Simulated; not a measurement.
# Br4Mo2Si4C2, a composed functional: a self-consistent calculation at fixed positions

Program: an electronic-structure code (development build), plane waves with its own PAW datasets. The cell is a known structure type with other elements put in, at an estimated volume. It was generated, and needn't be a real material.

## Input

Lengths are in Å, energies in eV and positions fractional. Keys for the starting density, mixing and convergence are left out.

```yaml
crystal:
  lattice:
    - [7.09381651, 0.0, 0.0]
    - [0.0, 7.09381651, 0.0]
    - [0.0, 0.0, 4.26166526]
  atoms:
    - { symbol: Br, position: [0.17667, 0.67667, 0.5] }
    - { symbol: Br, position: [0.32333, 0.17667, 0.5] }
    - { symbol: Br, position: [0.82333, 0.32333, 0.5] }
    - { symbol: Br, position: [0.67667, 0.82333, 0.5] }
    - { symbol: Mo, position: [0.0, 0.0, 0.0] }
    - { symbol: Mo, position: [0.5, 0.5, 0.0] }
    - { symbol: Si, position: [0.37504, 0.87504, 0.0] }
    - { symbol: Si, position: [0.12496, 0.37504, 0.0] }
    - { symbol: Si, position: [0.62496, 0.12496, 0.0] }
    - { symbol: Si, position: [0.87504, 0.62496, 0.0] }
    - { symbol: C, position: [0.0, 0.0, 0.5] }
    - { symbol: C, position: [0.5, 0.5, 0.5] }
kpoints:
  mp_grid: { grid: [3, 3, 4], shift: [0.5, 0.5, 0.5] }
magnetization:
  spin_polarized: false
scf:
  occupations: { method: fermi_dirac }
  lower_state_search: "off"
hamiltonian:
  pseudopotentials: { kind: paw }
  xc: { exchange: r2scan, correlation: pbesol }
basis:
  ecutwfc: 500
```

## Result

- Free energy: -24200.3767 eV per cell, -2016.6981 eV per atom (its zero depends on the PAW datasets)
- Energy extrapolated to zero smearing: -24200.2275 eV per cell
- Valence electrons: 80
- k-points at the start of the run: 6
- Spin: not polarised

Electrons near each atom are the smooth valence density's integral over a sphere (radii in Å: Br 1.40, Mo 1.40, Si 1.40, C 1.06). The spheres may overlap, only waves up to 11 Å⁻¹ are summed, and the values aren't ionic charges.

| Atom | Electrons |
|---|---|
| Br 1 | 6.08 |
| Br 2 | 6.08 |
| Br 3 | 6.08 |
| Br 4 | 6.08 |
| Mo 5 | 12.57 |
| Mo 6 | 12.57 |
| Si 7 | 3.02 |
| Si 8 | 3.02 |
| Si 9 | 3.02 |
| Si 10 | 3.02 |
| C 11 | 3.53 |
| C 12 | 3.53 |

Long-wave Fourier components of the smooth valence density, as its integral over the cell times exp(-iG·r), in electrons:

| h k l | d, Å | Re | Im |
|---|---|---|---|
| 1 1 0 | 5.016 | 19.9 | 0.00 |
| 1 -1 0 | 5.016 | 19.9 | 0.00 |
| 0 0 1 | 4.262 | 4.75 | 0.00 |
| 0 2 0 | 3.547 | 14.5 | 0.00 |
| 2 0 0 | 3.547 | 14.5 | 0.00 |
| 1 1 1 | 3.248 | 11.5 | 0.00 |
| 1 1 -1 | 3.248 | 11.5 | 0.00 |
| 1 -1 1 | 3.248 | 11.5 | 0.00 |
| 1 -1 -1 | 3.248 | 11.5 | 0.00 |
| 1 2 0 | 3.172 | -5.75 | 0.00 |
| 1 -2 0 | 3.172 | 5.75 | 0.00 |
| 2 1 0 | 3.172 | 5.75 | 0.00 |
| 2 -1 0 | 3.172 | -5.75 | 0.00 |
| 0 2 1 | 2.726 | 15.4 | 0.00 |

This state isn't known to be the ground state.
